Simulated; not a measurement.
# NaF5Sb4, a composed functional: a self-consistent calculation at fixed positions

Program: an electronic-structure code (development build), plane waves with its own PAW datasets. The system is an isolated atom, molecule or cluster in a periodic box.

## Input

Lengths are in Å, energies in eV and positions fractional. Keys for the starting density, mixing and convergence are left out.

```yaml
crystal:
  lattice:
    - [12.132158, 0.0, 0.0]
    - [0.0, 13.063362, 0.0]
    - [0.0, 0.0, 15.223198]
  atoms:
    - { symbol: Na, position: [0.356164546, 0.56325873, 0.497656938], spin: 0.2 }
    - { symbol: F, position: [0.38002731, 0.405335321, 0.477823937], spin: 0.2 }
    - { symbol: F, position: [0.382756966, 0.548136109, 0.640870019], spin: 0.2 }
    - { symbol: F, position: [0.330575847, 0.590002312, 0.359358741], spin: 0.2 }
    - { symbol: F, position: [0.331395141, 0.73061561, 0.523568073], spin: 0.2 }
    - { symbol: Sb, position: [0.403588466, 0.26938439, 0.457454273], spin: 0.2 }
    - { symbol: F, position: [0.532707413, 0.593365068, 0.483864341], spin: 0.2 }
    - { symbol: Sb, position: [0.314731635, 0.612286368, 0.243033273], spin: 0.2 }
    - { symbol: Sb, position: [0.401342056, 0.524068697, 0.756966727], spin: 0.2 }
    - { symbol: Sb, position: [0.685268365, 0.6181658, 0.470924337], spin: 0.2 }
kpoints:
  mp_grid: { grid: [1, 1, 1], shift: [0, 0, 0] }
magnetization:
  spin_polarized: true
scf:
  occupations: { method: fermi_dirac }
hamiltonian:
  pseudopotentials: { kind: paw }
  xc: { exchange: pbesol, correlation: pbesol, exx: { coeff: 0.342 } }
basis:
  ecutwfc: 420
```

## Result

- Free energy: -31258.4316 eV per cell, -3125.8432 eV per atom (its zero depends on the PAW datasets)
- Energy extrapolated to zero smearing: -31258.4316 eV per cell
- Valence electrons: 104
- k-points at the start of the run: 1
- Spin: collinear
- Total spin moment of the cell: about 8.0 μB

Electrons near each atom are the smooth valence density's integral over a sphere (radii in Å: Na 1.40, F 0.96, Sb 1.40). The spheres may overlap, only waves up to 11 Å⁻¹ are summed, and the values aren't ionic charges. The spin moments are the program's own, from other spheres that don't overlap.

| Atom | Electrons | Spin moment, μB |
|---|---|---|
| Na 1 | 8.53 | 0.00 |
| F 2 | 6.83 | 0.08 |
| F 3 | 6.82 | 0.09 |
| F 4 | 6.83 | 0.09 |
| F 5 | 6.69 | 0.00 |
| Sb 6 | 13.22 | 0.14 |
| F 7 | 6.78 | 0.08 |
| Sb 8 | 13.28 | 0.13 |
| Sb 9 | 13.26 | 0.13 |
| Sb 10 | 13.07 | 0.16 |

Long-wave Fourier components of the smooth valence density, as its integral over the cell times exp(-iG·r), in electrons:

| h k l | d, Å | Re | Im |
|---|---|---|---|
| 0 0 1 | 15.223 | -65.7 | -7.09 |
| 0 1 0 | 13.063 | -70.2 | 23.5 |
| 1 0 0 | 12.132 | -63.9 | -43.7 |
| 0 1 1 | 9.914 | 43.6 | -9.73 |
| 0 1 -1 | 9.914 | 33.5 | -9.61 |
| 1 0 1 | 9.488 | 36.4 | 15.0 |
| 1 0 -1 | 9.488 | 46.7 | 19.5 |
| 1 1 0 | 8.890 | 46.5 | 20.6 |
| 1 -1 0 | 8.890 | 40.0 | 35.6 |
| 1 1 1 | 7.677 | -14.6 | -2.52 |
| 1 1 -1 | 7.677 | -18.5 | -8.00 |
| 1 -1 1 | 7.677 | -31.1 | 1.68 |
| 1 -1 -1 | 7.677 | -32.0 | -17.2 |
| 0 0 2 | 7.612 | 23.0 | 12.9 |

This state isn't known to be the ground state.
